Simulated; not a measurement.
# Ga4As4H2Al2Sr, revPBE: a self-consistent calculation at fixed positions

Program: an electronic-structure code (development build), plane waves with its own PAW datasets. The cell is a stack of two films. It was generated, and needn't be a real material.

## Input

Lengths are in Å, energies in eV and positions fractional. Keys for the starting density, mixing and convergence are left out.

```yaml
crystal:
  lattice:
    - [4.232922, 0.00772, -0.005962]
    - [2.123144, 3.680045, 0.013284]
    - [-0.024073, 0.075834, 17.077278]
  atoms:
    - { symbol: Ga, position: [0.496461, 0.554513, 0.060939] }
    - { symbol: Ga, position: [0.854439, 0.901653, 0.234662] }
    - { symbol: Ga, position: [0.194346, 0.220574, 0.397509] }
    - { symbol: Ga, position: [0.523348, 0.570897, 0.570363] }
    - { symbol: As, position: [0.855048, 0.89763, 0.10214] }
    - { symbol: As, position: [0.157064, 0.247252, 0.270617] }
    - { symbol: As, position: [0.513656, 0.562553, 0.439564] }
    - { symbol: As, position: [0.854128, 0.899973, 0.603611] }
    - { symbol: H, position: [0.281725, 0.632452, 0.803561] }
    - { symbol: H, position: [0.612822, 0.961139, 0.746113] }
    - { symbol: Al, position: [0.274436, 0.648688, 0.917676] }
    - { symbol: Al, position: [0.6135, 0.958522, 0.943439] }
    - { symbol: Sr, position: [0.942211, 0.298836, 0.776649] }
kpoints:
  mp_grid: { grid: [5, 5, 1], shift: [0.0, 0.5, 0.0] }
magnetization:
  spin_polarized: false
scf:
  occupations: { method: fermi_dirac }
  lower_state_search: "off"
hamiltonian:
  pseudopotentials: { kind: paw }
  xc: revpbe
basis:
  ecutwfc: 420
```

## Result

- Free energy: -39249.4564 eV per cell, -3019.1890 eV per atom (its zero depends on the PAW datasets)
- Energy extrapolated to zero smearing: -39249.3916 eV per cell
- Valence electrons: 130
- k-points at the start of the run: 13
- Spin: not polarised

Electrons near each atom are the smooth valence density's integral over a sphere (radii in Å: Ga 1.40, As 1.40, H 0.66, Al 1.40, Sr 1.40). The spheres may overlap, only waves up to 11 Å⁻¹ are summed, and the values aren't ionic charges.

| Atom | Electrons |
|---|---|
| Ga 1 | 12.06 |
| Ga 2 | 12.24 |
| Ga 3 | 12.32 |
| Ga 4 | 12.25 |
| As 5 | 14.29 |
| As 6 | 14.37 |
| As 7 | 14.29 |
| As 8 | 14.07 |
| H 9 | 0.64 |
| H 10 | 0.62 |
| Al 11 | 2.30 |
| Al 12 | 2.17 |
| Sr 13 | 8.03 |

Long-wave Fourier components of the smooth valence density, as its integral over the cell times exp(-iG·r), in electrons:

| h k l | d, Å | Re | Im |
|---|---|---|---|
| 0 0 1 | 17.077 | -17.2 | -25.8 |
| 0 0 2 | 8.538 | 5.44 | -15.2 |
| 0 0 3 | 5.692 | -0.92 | -3.49 |
| 0 0 4 | 4.269 | -4.40 | -20.1 |
| 0 1 0 | 3.676 | -1.48 | 6.58 |
| 1 1 0 | 3.674 | 11.0 | 3.25 |
| 1 0 0 | 3.663 | 2.07 | 10.6 |
| 0 1 1 | 3.600 | 1.90 | -1.57 |
| 1 1 1 | 3.593 | 4.24 | 23.3 |
| 1 1 -1 | 3.591 | -3.74 | 2.08 |
| 0 1 -1 | 3.587 | 14.4 | 12.2 |
| 1 0 -1 | 3.586 | 16.3 | 13.3 |
| 1 0 1 | 3.576 | -1.75 | 0.27 |
| 0 0 5 | 3.415 | 17.3 | -22.9 |

This state isn't known to be the ground state.
